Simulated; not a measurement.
# CaAs, r2SCAN: a self-consistent calculation at fixed positions

Program: an electronic-structure code (development build), plane waves with its own PAW datasets. The cell is a known structure type with other elements put in, at an estimated volume. It was generated, and needn't be a real material.

## Input

Lengths are in Å, energies in eV and positions fractional. Keys for the starting density, mixing and convergence are left out.

```yaml
crystal:
  lattice:
    - [0.0, 2.889762, 2.889762]
    - [2.889762, 0.0, 2.889762]
    - [2.889762, 2.889762, 0.0]
  atoms:
    - { symbol: Ca, position: [0.0, 0.0, 0.0] }
    - { symbol: As, position: [0.5, 0.5, 0.5] }
kpoints:
  mp_grid: { grid: [5, 5, 5], shift: [0.0, 0.0, 0.0] }
magnetization:
  spin_polarized: false
scf:
  occupations: { method: fermi_dirac }
  lower_state_search: "off"
hamiltonian:
  pseudopotentials: { kind: paw }
  xc: r2scan
basis:
  ecutwfc: 500
```

## Result

- Free energy: -6688.0554 eV per cell, -3344.0277 eV per atom (its zero depends on the PAW datasets)
- Energy extrapolated to zero smearing: -6688.0165 eV per cell
- Valence electrons: 25
- k-points at the start of the run: 10
- Spin: not polarised

Electrons near each atom are the smooth valence density's integral over a sphere (radii in Å: Ca 1.40, As 1.40). The spheres may overlap, only waves up to 11 Å⁻¹ are summed, and the values aren't ionic charges.

| Atom | Electrons |
|---|---|
| Ca 1 | 8.53 |
| As 2 | 14.09 |

Long-wave Fourier components of the smooth valence density, as the integral over the cell of the density times exp(-iG·r), in electrons:

| h k l | d, Å | Re | Im |
|---|---|---|---|
| 0 0 1 | 3.337 | -4.70 | 0.00 |
| 0 1 0 | 3.337 | -4.70 | 0.00 |
| 1 0 0 | 3.337 | -4.70 | 0.00 |
| 1 1 1 | 3.337 | -4.70 | 0.00 |
| 0 1 1 | 2.890 | 15.3 | 0.00 |
| 1 0 1 | 2.890 | 15.3 | 0.00 |
| 1 1 0 | 2.890 | 15.3 | 0.00 |
| 0 1 -1 | 2.043 | 11.0 | 0.00 |
| 1 0 -1 | 2.043 | 11.0 | 0.00 |
| 1 1 2 | 2.043 | 11.0 | 0.00 |
| 1 2 1 | 2.043 | 11.0 | 0.00 |
| 1 -1 0 | 2.043 | 11.0 | 0.00 |
| 2 1 1 | 2.043 | 11.0 | 0.00 |
| 0 1 2 | 1.743 | -3.25 | 0.00 |

This state isn't known to be the ground state.
